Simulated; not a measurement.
# NbCl6, PBE: a self-consistent calculation at fixed positions

Program: an electronic-structure code (development build), plane waves with its own PAW datasets. The system is an isolated atom, molecule or cluster in a periodic box.

## Input

Lengths are in Å, energies in eV and positions fractional. Keys for the starting density, mixing and convergence are left out.

```yaml
crystal:
  lattice:
    - [11.716405, 0.0, 0.0]
    - [0.0, 12.583955, 0.0]
    - [0.0, 0.0, 12.330341]
  atoms:
    - { symbol: Nb, position: [0.494940293, 0.495553652, 0.488435516], spin: 1 }
    - { symbol: Cl, position: [0.397448862, 0.321426885, 0.433501595] }
    - { symbol: Cl, position: [0.654772805, 0.384447309, 0.597642625] }
    - { symbol: Cl, position: [0.594680795, 0.678573115, 0.551269414] }
    - { symbol: Cl, position: [0.345227195, 0.60863482, 0.380299011] }
    - { symbol: Cl, position: [0.364097163, 0.508565976, 0.671961916] }
    - { symbol: Cl, position: [0.622221836, 0.496705579, 0.328038084] }
kpoints:
  mp_grid: { grid: [1, 1, 1], shift: [0.0, 0.0, 0.0] }
magnetization:
  spin_polarized: true
scf:
  occupations: { method: fermi_dirac }
hamiltonian:
  pseudopotentials: { kind: paw }
  xc: pbe
basis:
  ecutwfc: 420
```

## Result

- Free energy: -11033.7281 eV per cell, -1576.2469 eV per atom (its zero depends on the PAW datasets)
- Energy extrapolated to zero smearing: -11033.5864 eV per cell
- Valence electrons: 55
- k-points at the start of the run: 1
- Spin: collinear
- Total spin moment of the cell: about -0.6 μB

Electrons near each atom are the smooth valence density's integral over a sphere (radii in Å: Nb 1.40, Cl 1.28). The spheres may overlap, only waves up to 11 Å⁻¹ are summed, and the values aren't ionic charges. The spin moments are the program's own, from other spheres that don't overlap.

| Atom | Electrons | Spin moment, μB |
|---|---|---|
| Nb 1 | 10.65 | 0.04 |
| Cl 2 | 6.05 | -0.03 |
| Cl 3 | 6.01 | -0.10 |
| Cl 4 | 6.00 | -0.15 |
| Cl 5 | 6.03 | -0.05 |
| Cl 6 | 6.00 | -0.17 |
| Cl 7 | 6.07 | -0.02 |

Long-wave Fourier components of the smooth valence density, as its integral over the cell times exp(-iG·r), in electrons:

| h k l | d, Å | Re | Im |
|---|---|---|---|
| 0 1 0 | 12.584 | -41.8 | -0.33 |
| 0 0 1 | 12.330 | -41.4 | -2.16 |
| 1 0 0 | 11.716 | -39.8 | -1.06 |
| 0 1 1 | 8.807 | 31.1 | 2.25 |
| 0 1 -1 | 8.807 | 29.9 | -1.17 |
| 1 1 0 | 8.575 | 30.9 | 1.16 |
| 1 -1 0 | 8.575 | 29.9 | 0.89 |
| 1 0 1 | 8.493 | 29.7 | 2.14 |
| 1 0 -1 | 8.493 | 32.2 | -1.77 |
| 1 1 1 | 7.040 | -23.4 | -1.94 |
| 1 1 -1 | 7.040 | -21.3 | 0.82 |
| 1 -1 1 | 7.040 | -26.3 | -2.02 |
| 1 -1 -1 | 7.040 | -21.3 | 1.79 |
| 0 2 0 | 6.292 | 16.9 | 0.29 |

This state isn't known to be the ground state.
